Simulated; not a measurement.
# Sr4Cr2N6, r2SCAN: a self-consistent calculation at fixed positions

Program: an electronic-structure code (development build), plane waves with its own PAW datasets. The cell is strained, with displaced atoms. It was generated, and needn't be a real material.

## Input

Lengths are in Å, energies in eV and positions fractional. Keys for the starting density, mixing and convergence are left out.

```yaml
crystal:
  lattice:
    - [5.582571, 0.007007, -0.010174]
    - [2.514691, 5.252475, -0.00638]
    - [2.423362, 0.979161, 5.965127]
  atoms:
    - { symbol: Sr, position: [0.343962, 0.053198, 0.804322] }
    - { symbol: Sr, position: [0.659784, 0.945964, 0.199324] }
    - { symbol: Sr, position: [0.085871, 0.67782, 0.680036] }
    - { symbol: Sr, position: [0.914901, 0.31388, 0.325397] }
    - { symbol: Cr, position: [0.359231, 0.562151, 0.181597] }
    - { symbol: Cr, position: [0.643656, 0.436527, 0.815333] }
    - { symbol: "N", position: [0.131209, 0.854093, 0.244992] }
    - { symbol: "N", position: [0.870021, 0.144328, 0.756701] }
    - { symbol: "N", position: [0.307298, 0.416171, 0.983293] }
    - { symbol: "N", position: [0.679136, 0.583477, 0.017142] }
    - { symbol: "N", position: [0.392693, 0.338695, 0.414215] }
    - { symbol: "N", position: [0.583543, 0.665604, 0.597252] }
kpoints:
  mp_grid: { grid: [4, 4, 3], shift: [0.5, 0.5, 0.0] }
magnetization:
  spin_polarized: false
scf:
  occupations: { method: fermi_dirac }
  lower_state_search: "off"
hamiltonian:
  pseudopotentials: { kind: paw }
  xc: r2scan
basis:
  ecutwfc: 500
```

## Result

- Free energy: -23307.3926 eV per cell, -1942.2827 eV per atom (its zero depends on the PAW datasets)
- Energy extrapolated to zero smearing: -23307.3903 eV per cell
- Valence electrons: 98
- k-points at the start of the run: 24
- Spin: not polarised

Electrons near each atom are the smooth valence density's integral over a sphere (radii in Å: Sr 1.40, Cr 1.40, N 1.02). The spheres may overlap, only waves up to 11 Å⁻¹ are summed, and the values aren't ionic charges.

| Atom | Electrons |
|---|---|
| Sr 1 | 8.15 |
| Sr 2 | 8.14 |
| Sr 3 | 8.21 |
| Sr 4 | 8.18 |
| Cr 5 | 15.88 |
| Cr 6 | 15.88 |
| N 7 | 5.00 |
| N 8 | 5.01 |
| N 9 | 5.01 |
| N 10 | 5.08 |
| N 11 | 4.99 |
| N 12 | 5.03 |

Long-wave Fourier components of the smooth valence density, as its integral over the cell times exp(-iG·r), in electrons:

| h k l | d, Å | Re | Im |
|---|---|---|---|
| 0 0 1 | 5.970 | 9.98 | 0.45 |
| 0 1 0 | 5.181 | -21.4 | -0.14 |
| 1 0 0 | 4.828 | -14.9 | -0.56 |
| 1 1 1 | 4.513 | 14.0 | -0.05 |
| 1 1 0 | 4.428 | 17.9 | -0.02 |
| 1 0 1 | 4.411 | -17.9 | -0.14 |
| 0 1 1 | 4.268 | -0.96 | -0.15 |
| 0 1 -1 | 3.634 | -10.0 | 0.66 |
| 1 0 -1 | 3.324 | -0.21 | 0.40 |
| 1 1 2 | 3.111 | -4.10 | -0.41 |
| 1 1 -1 | 3.028 | -5.48 | -0.03 |
| 1 -1 0 | 3.025 | 6.19 | 0.96 |
| 0 0 2 | 2.985 | -22.6 | -0.02 |
| 1 0 2 | 2.936 | -8.03 | -0.01 |

This state isn't known to be the ground state.
